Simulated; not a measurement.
# P, a composed functional: a self-consistent calculation at fixed positions

Program: an electronic-structure code (development build), plane waves with its own PAW datasets. The system is an isolated atom, molecule or cluster in a periodic box.

## Input

Lengths are in Å, energies in eV and positions fractional. Keys for the starting density, mixing and convergence are left out.

```yaml
crystal:
  lattice:
    - [7.533827, 0.0, 0.0]
    - [0.0, 7.533827, 0.0]
    - [0.0, 0.0, 7.533827]
  atoms:
    - { symbol: P, position: [0.5, 0.5, 0.5], spin: -2.0 }
kpoints:
  mp_grid: { grid: [1, 1, 1], shift: [0.0, 0.0, 0.0] }
magnetization:
  spin_polarized: true
scf:
  occupations: { method: gaussian, width: 0.1266 }
  lower_state_search: "off"
hamiltonian:
  pseudopotentials: { kind: paw }
  xc: { exchange: r2scan, correlation: pbe }
basis:
  ecutwfc: 500
```

## Result

- Free energy: -755.6997 eV per cell, -755.6997 eV per atom (its zero depends on the PAW datasets)
- Valence electrons: 5
- Spin: collinear
- Total spin moment of the cell: about -3.0 μB

Electrons near each atom are the smooth valence density's integral over a sphere (radii in Å: P 1.39). The spheres may overlap, only waves up to 11 Å⁻¹ are summed, and the values aren't ionic charges. The spin moments are the program's own, from other spheres that don't overlap.

| Atom | Electrons | Spin moment, μB |
|---|---|---|
| P 1 | 3.75 | -3.00 |

Long-wave Fourier components of the smooth valence density, as its integral over the cell times exp(-iG·r), in electrons:

| h k l | d, Å | Re | Im |
|---|---|---|---|
| 0 0 1 | 7.534 | -4.19 | 0.00 |
| 0 1 0 | 7.534 | -4.19 | 0.00 |
| 1 0 0 | 7.534 | -4.19 | 0.00 |
| 0 1 1 | 5.327 | 3.53 | 0.00 |
| 0 1 -1 | 5.327 | 3.53 | 0.00 |
| 1 0 1 | 5.327 | 3.53 | 0.00 |
| 1 0 -1 | 5.327 | 3.53 | 0.00 |
| 1 1 0 | 5.327 | 3.53 | 0.00 |
| 1 -1 0 | 5.327 | 3.53 | 0.00 |
| 1 1 1 | 4.350 | -2.97 | 0.00 |
| 1 1 -1 | 4.350 | -2.97 | 0.00 |
| 1 -1 1 | 4.350 | -2.97 | 0.00 |
| 1 -1 -1 | 4.350 | -2.97 | 0.00 |
| 0 0 2 | 3.767 | 2.49 | 0.00 |

This state isn't known to be the ground state.
